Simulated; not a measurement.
# Lu4Se8, r2SCAN: a self-consistent calculation at fixed positions

Program: an electronic-structure code (development build), plane waves with its own PAW datasets. The cell is a known structure type with other elements put in, at an estimated volume. It was generated, and needn't be a real material.

## Input

Lengths are in Å, energies in eV and positions fractional. Keys for the starting density, mixing and convergence are left out.

```yaml
crystal:
  lattice:
    - [6.211685, 0.0, 0.0]
    - [0.0, 6.211685, 0.0]
    - [0.0, 0.0, 6.211685]
  atoms:
    - { symbol: Lu, position: [0.0, 0.0, 0.0] }
    - { symbol: Lu, position: [0.5, 0.0, 0.5] }
    - { symbol: Lu, position: [0.5, 0.5, 0.0] }
    - { symbol: Lu, position: [0.0, 0.5, 0.5] }
    - { symbol: Se, position: [0.384, 0.384, 0.384] }
    - { symbol: Se, position: [0.116, 0.616, 0.884] }
    - { symbol: Se, position: [0.884, 0.116, 0.616] }
    - { symbol: Se, position: [0.616, 0.884, 0.116] }
    - { symbol: Se, position: [0.616, 0.616, 0.616] }
    - { symbol: Se, position: [0.884, 0.384, 0.116] }
    - { symbol: Se, position: [0.116, 0.884, 0.384] }
    - { symbol: Se, position: [0.384, 0.116, 0.884] }
kpoints:
  mp_grid: { grid: [3, 3, 3], shift: [0.5, 0.5, 0.5] }
magnetization:
  spin_polarized: false
scf:
  occupations: { method: fermi_dirac }
  lower_state_search: "off"
hamiltonian:
  pseudopotentials: { kind: paw }
  xc: r2scan
basis:
  ecutwfc: 500
```

## Result

- Free energy: -102811.9150 eV per cell, -8567.6596 eV per atom (its zero depends on the PAW datasets)
- Energy extrapolated to zero smearing: -102811.7675 eV per cell
- Valence electrons: 228
- k-points at the start of the run: 4
- Spin: not polarised

Electrons near each atom are the smooth valence density's integral over a sphere (radii in Å: Lu 1.40, Se 1.40). The spheres may overlap, only waves up to 11 Å⁻¹ are summed, and the values aren't ionic charges.

| Atom | Electrons |
|---|---|
| Lu 1 | 23.26 |
| Lu 2 | 23.26 |
| Lu 3 | 23.26 |
| Lu 4 | 23.26 |
| Se 5 | 15.43 |
| Se 6 | 15.43 |
| Se 7 | 15.43 |
| Se 8 | 15.43 |
| Se 9 | 15.43 |
| Se 10 | 15.43 |
| Se 11 | 15.43 |
| Se 12 | 15.43 |

Long-wave Fourier components of the smooth valence density, as its integral over the cell times exp(-iG·r), in electrons:

| h k l | d, Å | Re | Im |
|---|---|---|---|
| 1 1 1 | 3.586 | 35.5 | 0.00 |
| 1 1 -1 | 3.586 | 35.5 | 0.00 |
| 1 -1 1 | 3.586 | 35.5 | 0.00 |
| 1 -1 -1 | 3.586 | 35.5 | 0.00 |
| 0 0 2 | 3.106 | 80.1 | 0.00 |
| 0 2 0 | 3.106 | 80.1 | 0.00 |
| 2 0 0 | 3.106 | 80.1 | 0.00 |
| 0 2 1 | 2.778 | 55.2 | 0.00 |
| 0 2 -1 | 2.778 | -55.2 | 0.00 |
| 1 0 2 | 2.778 | 55.2 | 0.00 |
| 1 0 -2 | 2.778 | -55.2 | 0.00 |
| 2 1 0 | 2.778 | 55.2 | 0.00 |
| 2 -1 0 | 2.778 | -55.2 | 0.00 |
| 1 1 2 | 2.536 | -38.3 | 0.00 |

This state isn't known to be the ground state.
